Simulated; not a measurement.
# O4TbBiI, a composed functional: a self-consistent calculation at fixed positions

Program: an electronic-structure code (development build), plane waves with its own PAW datasets. The cell is a crystal's, with a point defect. It was generated, and needn't be a real material.

## Input

Lengths are in Å, energies in eV and positions fractional. Keys for the starting density, mixing and convergence are left out.

```yaml
crystal:
  lattice:
    - [3.947177, 0.02195, 0.043925]
    - [0.02195, 3.904597, -0.004146]
    - [0.10745, -0.010142, 9.545396]
  atoms:
    - { symbol: O, position: [0.498033, 0.017396, 0.871121] }
    - { symbol: O, position: [0.022205, 0.458963, 0.824733] }
    - { symbol: O, position: [0.48897, 0.037257, 0.133053] }
    - { symbol: O, position: [0.033261, 0.524957, 0.142736] }
    - { symbol: Tb, position: [0.9719, 0.996452, 0.984071] }
    - { symbol: Bi, position: [0.473446, 0.46492, 0.252784] }
    - { symbol: I, position: [0.032919, 0.973534, 0.514903] }
kpoints:
  mp_grid: { grid: [5, 5, 2], shift: [0.5, 0.0, 0.0] }
magnetization:
  spin_polarized: false
scf:
  occupations: { method: fermi_dirac }
  lower_state_search: standard
hamiltonian:
  pseudopotentials: { kind: paw }
  xc: { exchange: r2scan, correlation: pbesol }
total_charge: 1
basis:
  ecutwfc: 500
```

## Result

- Free energy: -32208.4377 eV per cell, -4601.2054 eV per atom (its zero depends on the PAW datasets)
- Energy extrapolated to zero smearing: -32208.2712 eV per cell
- Valence electrons: 74
- k-points at the start of the run: 26
- Spin: not polarised

Electrons near each atom are the smooth valence density's integral over a sphere (radii in Å: O 0.95, Tb 1.40, Bi 1.40, I 1.40). The spheres may overlap, only waves up to 11 Å⁻¹ are summed, and the values aren't ionic charges.

| Atom | Electrons |
|---|---|
| O 1 | 5.38 |
| O 2 | 5.25 |
| O 3 | 5.70 |
| O 4 | 5.69 |
| Tb 5 | 16.64 |
| Bi 6 | 12.72 |
| I 7 | 14.74 |

Long-wave Fourier components of the smooth valence density, as its integral over the cell times exp(-iG·r), in electrons:

| h k l | d, Å | Re | Im |
|---|---|---|---|
| 0 0 1 | 9.544 | 15.8 | -9.88 |
| 0 0 2 | 4.772 | 11.4 | -0.20 |
| 1 0 0 | 3.946 | 15.5 | -3.93 |
| 0 1 0 | 3.904 | 16.1 | -2.02 |
| 1 0 1 | 3.676 | -1.69 | 15.6 |
| 1 0 -1 | 3.618 | 2.19 | -8.54 |
| 0 1 -1 | 3.617 | 4.22 | -13.7 |
| 0 1 1 | 3.611 | 2.34 | 8.06 |
| 0 0 3 | 3.181 | -13.9 | 12.0 |
| 1 0 2 | 3.075 | 24.7 | 1.20 |
| 0 1 -2 | 3.025 | 30.3 | 3.06 |
| 0 1 2 | 3.018 | 32.9 | 5.26 |
| 1 0 -2 | 3.008 | 27.1 | 2.46 |
| 1 1 0 | 2.791 | 10.3 | 6.65 |

This state isn't known to be the ground state.
